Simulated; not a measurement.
# NaSn2As2, a composed functional: a self-consistent calculation at fixed positions

Program: an electronic-structure code (development build), plane waves with its own PAW datasets. The cell is strained, with displaced atoms. It was generated, and needn't be a real material.

## Input

Lengths are in Å, energies in eV and positions fractional. Keys for the starting density, mixing and convergence are left out.

```yaml
crystal:
  lattice:
    - [4.013331, 0.168942, -0.088005]
    - [-1.860357, 3.471907, 0.042552]
    - [-2.159866, 1.097139, 8.985126]
  atoms:
    - { symbol: Na, position: [0.960267, 0.965169, 0.969186] }
    - { symbol: Sn, position: [0.254901, 0.803199, 0.600577] }
    - { symbol: Sn, position: [0.841628, 0.273268, 0.376571] }
    - { symbol: As, position: [0.368447, 0.668724, 0.22199] }
    - { symbol: As, position: [0.623473, 0.388931, 0.773828] }
kpoints:
  mp_grid: { grid: [5, 5, 2], shift: [0.5, 0.0, 0.0] }
magnetization:
  spin_polarized: false
scf:
  occupations: { method: fermi_dirac, width: 0.0112 }
  lower_state_search: "off"
hamiltonian:
  pseudopotentials: { kind: paw }
  xc: { exchange: { b88: 0.59, slater: 0.41 }, correlation: lyp }
basis:
  ecutwfc: 420
```

## Result

- Free energy: -23002.3830 eV per cell, -4600.4766 eV per atom (its zero depends on the PAW datasets)
- Energy extrapolated to zero smearing: -23002.3829 eV per cell
- Valence electrons: 67
- k-points at the start of the run: 26
- Spin: not polarised

Electrons near each atom are the smooth valence density's integral over a sphere (radii in Å: Na 1.40, Sn 1.40, As 1.40). The spheres may overlap, only waves up to 11 Å⁻¹ are summed, and the values aren't ionic charges.

| Atom | Electrons |
|---|---|
| Na 1 | 8.32 |
| Sn 2 | 12.25 |
| Sn 3 | 12.30 |
| As 4 | 14.02 |
| As 5 | 14.02 |

Long-wave Fourier components of the smooth valence density, as the integral over the cell of the density times exp(-iG·r), in electrons:

| h k l | d, Å | Re | Im |
|---|---|---|---|
| 0 0 1 | 8.935 | -6.72 | 0.31 |
| 0 0 2 | 4.468 | -12.9 | 2.75 |
| 1 0 0 | 3.564 | -3.92 | -0.14 |
| 1 0 -1 | 3.525 | 6.06 | 6.11 |
| 0 1 0 | 3.515 | -5.40 | 3.67 |
| 0 1 1 | 3.431 | 7.82 | 2.57 |
| 1 -1 -1 | 3.356 | -5.89 | -6.43 |
| 1 -1 0 | 3.236 | -11.6 | 0.70 |
| 0 1 -1 | 3.132 | -1.66 | 0.69 |
| 1 0 1 | 3.131 | -4.11 | 0.64 |
| 1 -1 -2 | 3.056 | 5.18 | -3.81 |
| 1 0 -2 | 3.053 | 39.6 | -8.02 |
| 0 0 3 | 2.978 | 4.20 | 5.00 |
| 0 1 2 | 2.961 | 38.2 | -0.40 |

This state isn't known to be the ground state.
